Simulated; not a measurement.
# Na8, a composed functional: a self-consistent calculation at fixed positions

Program: an electronic-structure code (development build), plane waves with its own PAW datasets. The cell is strained, with displaced atoms. It was generated, and needn't be a real material.

## Input

Lengths are in Å, energies in eV and positions fractional. Keys for the starting density, mixing and convergence are left out.

```yaml
crystal:
  lattice:
    - [-2.043474, 2.131833, 6.38795]
    - [4.31423, -4.280811, 4.340109]
    - [2.094097, 6.349626, 2.161482]
  atoms:
    - { symbol: Na, position: [0.022276, 0.999717, 0.989256] }
    - { symbol: Na, position: [0.520434, 0.992626, 0.474379] }
    - { symbol: Na, position: [0.985559, 0.518932, 0.017621] }
    - { symbol: Na, position: [0.470176, 0.50142, 0.5156] }
    - { symbol: Na, position: [0.521566, 0.264852, 0.995457] }
    - { symbol: Na, position: [0.959792, 0.261348, 0.547123] }
    - { symbol: Na, position: [0.498989, 0.753541, 0.997436] }
    - { symbol: Na, position: [0.010271, 0.725372, 0.489625] }
kpoints:
  mp_grid: { grid: [3, 3, 3], shift: [0.5, 0.5, 0.0] }
magnetization:
  spin_polarized: false
scf:
  occupations: { method: fermi_dirac }
  lower_state_search: "off"
hamiltonian:
  pseudopotentials: { kind: paw }
  xc: { exchange: b88, correlation: pbe }
basis:
  ecutwfc: 420
```

## Result

- Free energy: -11907.4392 eV per cell, -1488.4299 eV per atom (its zero depends on the PAW datasets)
- Energy extrapolated to zero smearing: -11907.3889 eV per cell
- Valence electrons: 72
- k-points at the start of the run: 14
- Spin: not polarised

Electrons near each atom are the smooth valence density's integral over a sphere (radii in Å: Na 1.40). The spheres may overlap, only waves up to 11 Å⁻¹ are summed, and the values aren't ionic charges.

| Atom | Electrons |
|---|---|
| Na 1 | 8.20 |
| Na 2 | 8.20 |
| Na 3 | 8.21 |
| Na 4 | 8.21 |
| Na 5 | 8.21 |
| Na 6 | 8.21 |
| Na 7 | 8.21 |
| Na 8 | 8.21 |

Long-wave Fourier components of the smooth valence density, as its integral over the cell times exp(-iG·r), in electrons:

| h k l | d, Å | Re | Im |
|---|---|---|---|
| 0 1 0 | 7.018 | -2.43 | 1.42 |
| 1 0 1 | 6.021 | 0.00 | 1.28 |
| 0 0 1 | 5.945 | 0.44 | 1.35 |
| 1 0 0 | 5.933 | -0.10 | 1.68 |
| 1 1 0 | 5.410 | 2.22 | 1.08 |
| 0 1 -1 | 5.376 | -1.72 | 1.04 |
| 1 1 1 | 4.596 | 3.62 | 0.40 |
| 1 -1 1 | 4.544 | 0.99 | -2.26 |
| 0 1 1 | 3.997 | 4.07 | -0.41 |
| 1 -1 0 | 3.976 | -4.37 | -0.06 |
| 1 1 -1 | 3.590 | -1.56 | -6.66 |
| 1 2 0 | 3.524 | -0.15 | -7.86 |
| 0 2 0 | 3.509 | 0.30 | -0.63 |
| 0 2 -1 | 3.503 | -0.15 | 3.26 |

This state isn't known to be the ground state.
